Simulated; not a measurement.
# In2CoTeO6, HSE06: a self-consistent calculation at fixed positions

Program: an electronic-structure code (development build), plane waves with its own PAW datasets. The cell is a known structure type with other elements put in, then strained and with its atoms displaced. It was generated, and needn't be a real material.

## Input

Lengths are in Å, energies in eV and positions fractional. Keys for the starting density, mixing and convergence are left out.

```yaml
crystal:
  lattice:
    - [-2.73937, 2.750152, 3.823176]
    - [2.698717, -2.805127, 3.833305]
    - [2.676405, 2.742162, -3.86206]
  atoms:
    - { symbol: In, position: [0.241163, 0.737484, 0.511123] }
    - { symbol: In, position: [0.741527, 0.240774, 0.4947] }
    - { symbol: Co, position: [0.999185, 0.9818, 0.96698] }
    - { symbol: Te, position: [0.458808, 0.494333, 0.971302] }
    - { symbol: O, position: [0.265414, 0.238466, 0.51739] }
    - { symbol: O, position: [0.262313, 0.754726, 0.018882] }
    - { symbol: O, position: [0.739501, 0.762566, 0.484689] }
    - { symbol: O, position: [0.749226, 0.262119, 0.994765] }
    - { symbol: O, position: [0.277185, 0.244301, 0.99555] }
    - { symbol: O, position: [0.736917, 0.759747, 0.013439] }
kpoints:
  mp_grid: { grid: [2, 3, 3], shift: [0, 0, 0] }
magnetization:
  spin_polarized: false
scf:
  occupations: { method: fermi_dirac, width: 0.1068 }
hamiltonian:
  pseudopotentials: { kind: paw }
  xc: hse06
basis:
  ecutwfc: 420
```

## Result

The hybrid ran on the mesh above. Its free energy and density were then corrected to a 4×4×5 mesh, by adding the change that a PBE run showed between the two meshes.

- Free energy: -26704.8771 eV per cell, -2670.4877 eV per atom (its zero depends on the PAW datasets)
- Valence electrons: 95
- k-points at the start of the run: 10
- Spin: not polarised

Electrons near each atom are the smooth valence density's integral over a sphere (radii in Å: In 1.40, Co 1.39, Te 1.40, O 0.95). The spheres may overlap, only waves up to 11 Å⁻¹ are summed, and the values aren't ionic charges.

| Atom | Electrons |
|---|---|
| In 1 | 11.19 |
| In 2 | 11.20 |
| Co 3 | 17.20 |
| Te 4 | 16.24 |
| O 5 | 5.92 |
| O 6 | 5.90 |
| O 7 | 5.80 |
| O 8 | 5.69 |
| O 9 | 5.90 |
| O 10 | 5.76 |

Long-wave Fourier components of the smooth valence density, as its integral over the cell times exp(-iG·r), in electrons:

| h k l | d, Å | Re | Im |
|---|---|---|---|
| 0 1 -1 | 4.493 | 0.81 | 0.43 |
| 1 0 0 | 4.432 | 0.39 | -2.72 |
| 1 0 -1 | 4.421 | -0.45 | -3.78 |
| 0 1 0 | 4.376 | 3.39 | 1.20 |
| 1 -1 0 | 3.886 | 16.3 | 0.58 |
| 1 1 -1 | 3.828 | 16.9 | -2.76 |
| 0 0 1 | 3.797 | 16.3 | 4.46 |
| 1 -1 1 | 2.745 | 25.2 | 3.93 |
| 0 2 -1 | 2.730 | 25.1 | 1.95 |
| 2 0 -1 | 2.724 | 25.1 | 2.72 |
| 1 1 -2 | 2.720 | 24.9 | -1.85 |
| 1 -1 -1 | 2.687 | 24.4 | -3.75 |
| 1 1 0 | 2.672 | 24.6 | 5.34 |
| 1 -2 1 | 2.355 | 3.17 | -2.66 |

This state isn't known to be the ground state.
